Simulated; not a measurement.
# Bi2Cd2C2S4, a composed functional: a self-consistent calculation at fixed positions

Program: an electronic-structure code (development build), plane waves with its own PAW datasets. The cell is a known structure type with other elements put in, then strained and with its atoms displaced. It was generated, and needn't be a real material.

## Input

Lengths are in Å, energies in eV and positions fractional. Keys for the starting density, mixing and convergence are left out.

```yaml
crystal:
  lattice:
    - [-0.027779, 3.73261, -0.028727]
    - [6.24885, -1.911231, -0.118917]
    - [0.368808, 0.067373, -8.995676]
  atoms:
    - { symbol: Bi, position: [0.256068, 0.602015, 0.272713] }
    - { symbol: Bi, position: [0.73303, 0.41846, 0.729999] }
    - { symbol: Cd, position: [0.120923, 0.041671, 0.485943] }
    - { symbol: Cd, position: [0.885485, 0.988826, 0.001933] }
    - { symbol: C, position: [0.608803, 0.285302, 0.088781] }
    - { symbol: C, position: [0.334731, 0.734538, 0.959539] }
    - { symbol: S, position: [0.913565, 0.868716, 0.27333] }
    - { symbol: S, position: [0.033522, 0.15852, 0.727571] }
    - { symbol: S, position: [0.387763, 0.71296, 0.563658] }
    - { symbol: S, position: [0.738538, 0.279145, 0.465553] }
kpoints:
  mp_grid: { grid: [5, 3, 2], shift: [0.0, 0.0, 0.0] }
magnetization:
  spin_polarized: false
scf:
  occupations: { method: fermi_dirac }
  lower_state_search: "off"
hamiltonian:
  pseudopotentials: { kind: paw }
  xc: { exchange: r2scan, correlation: pbe }
basis:
  ecutwfc: 500
```

## Result

- Free energy: -45468.9083 eV per cell, -4546.8908 eV per atom (its zero depends on the PAW datasets)
- Energy extrapolated to zero smearing: -45468.8008 eV per cell
- Valence electrons: 102
- k-points at the start of the run: 16
- Spin: not polarised

Electrons near each atom are the smooth valence density's integral over a sphere (radii in Å: Bi 1.40, Cd 1.40, C 1.06, S 1.32). The spheres may overlap, only waves up to 11 Å⁻¹ are summed, and the values aren't ionic charges.

| Atom | Electrons |
|---|---|
| Bi 1 | 12.72 |
| Bi 2 | 12.81 |
| Cd 3 | 19.12 |
| Cd 4 | 18.71 |
| C 5 | 3.00 |
| C 6 | 3.12 |
| S 7 | 5.64 |
| S 8 | 5.66 |
| S 9 | 5.31 |
| S 10 | 5.56 |

Long-wave Fourier components of the smooth valence density, as its integral over the cell times exp(-iG·r), in electrons:

| h k l | d, Å | Re | Im |
|---|---|---|---|
| 0 0 1 | 8.985 | -8.75 | -1.91 |
| 0 1 0 | 6.224 | 17.2 | -2.46 |
| 0 1 1 | 5.273 | 17.3 | 3.14 |
| 0 1 -1 | 4.973 | -10.4 | 9.02 |
| 0 0 2 | 4.492 | 14.7 | 0.33 |
| 0 1 2 | 3.756 | 35.9 | 0.14 |
| 1 -1 0 | 3.590 | 13.6 | 3.90 |
| 1 0 0 | 3.560 | 20.6 | 1.09 |
| 0 1 -2 | 3.539 | 41.3 | -5.75 |
| 1 0 1 | 3.347 | -13.5 | 16.0 |
| 1 -1 -1 | 3.337 | -8.01 | 13.5 |
| 1 -1 1 | 3.330 | 9.31 | 12.7 |
| 1 0 -1 | 3.273 | 12.1 | 18.6 |
| 0 2 0 | 3.112 | 21.2 | -5.29 |

This state isn't known to be the ground state.
